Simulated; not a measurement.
# Fe3Au3Gd3, PBE: a self-consistent calculation at fixed positions

Program: an electronic-structure code (development build), plane waves with its own PAW datasets. The cell is a known structure type with other elements put in, at an estimated volume. It was generated, and needn't be a real material.

## Input

Lengths are in Å, energies in eV and positions fractional. Keys for the starting density, mixing and convergence are left out.

```yaml
crystal:
  lattice:
    - [3.70406363, 6.415627, 0.0]
    - [-3.70406363, 6.415627, 0.0]
    - [0.0, 0.0, 4.04258675]
  atoms:
    - { symbol: Fe, position: [0.754, 0.246, 0.5] }
    - { symbol: Fe, position: [0.246, 0.0, 0.5] }
    - { symbol: Fe, position: [0.0, 0.754, 0.5] }
    - { symbol: Au, position: [0.0, 0.0, 0.0] }
    - { symbol: Au, position: [0.3333, 0.3334, 0.5] }
    - { symbol: Au, position: [0.6667, 0.6666, 0.5] }
    - { symbol: Gd, position: [0.4125, 0.5875, 0.0] }
    - { symbol: Gd, position: [0.5875, 0.0, 0.0] }
    - { symbol: Gd, position: [0.0, 0.4125, 0.0] }
kpoints:
  mp_grid: { grid: [3, 3, 5], shift: [0.0, 0.0, 0.0] }
magnetization:
  spin_polarized: true
scf:
  occupations: { method: fermi_dirac }
hamiltonian:
  pseudopotentials: { kind: paw }
  xc: pbe
basis:
  ecutwfc: 420
```

## Result

- Free energy: -80888.3273 eV per cell, -8987.5919 eV per atom (its zero depends on the PAW datasets)
- Energy extrapolated to zero smearing: -80888.1084 eV per cell
- Valence electrons: 159
- k-points at the start of the run: 12
- Spin: collinear
- Total spin moment of the cell: about 14.4 μB

Electrons near each atom are the smooth valence density's integral over a sphere (radii in Å: Fe 1.40, Au 1.40, Gd 1.40). The spheres may overlap, only waves up to 11 Å⁻¹ are summed, and the values aren't ionic charges. The spin moments are the program's own, from other spheres that don't overlap.

| Atom | Electrons | Spin moment, μB |
|---|---|---|
| Fe 1 | 15.21 | -2.86 |
| Fe 2 | 15.20 | -2.86 |
| Fe 3 | 15.21 | -2.86 |
| Au 4 | 17.95 | -0.06 |
| Au 5 | 17.96 | 0.02 |
| Au 6 | 17.96 | 0.02 |
| Gd 7 | 15.70 | 7.16 |
| Gd 8 | 15.70 | 7.16 |
| Gd 9 | 15.70 | 7.16 |

Long-wave Fourier components of the smooth valence density, as its integral over the cell times exp(-iG·r), in electrons:

| h k l | d, Å | Re | Im |
|---|---|---|---|
| 1 0 0 | 6.416 | 4.49 | 0.00 |
| 1 1 0 | 6.416 | 4.49 | 0.00 |
| 0 1 0 | 6.416 | 4.47 | 0.00 |
| 0 0 1 | 4.043 | -15.2 | 0.00 |
| 2 1 0 | 3.704 | 13.8 | 1.09 |
| 1 -1 0 | 3.704 | 13.8 | -1.09 |
| 1 2 0 | 3.704 | 13.8 | -1.09 |
| 1 0 1 | 3.420 | 5.08 | 0.00 |
| 1 0 -1 | 3.420 | 5.08 | 0.00 |
| 1 1 1 | 3.420 | 5.08 | 0.00 |
| 1 1 -1 | 3.420 | 5.08 | 0.00 |
| 0 1 1 | 3.420 | 5.10 | 0.00 |
| 0 1 -1 | 3.420 | 5.10 | 0.00 |
| 2 0 0 | 3.208 | 9.16 | 0.00 |

This state isn't known to be the ground state.
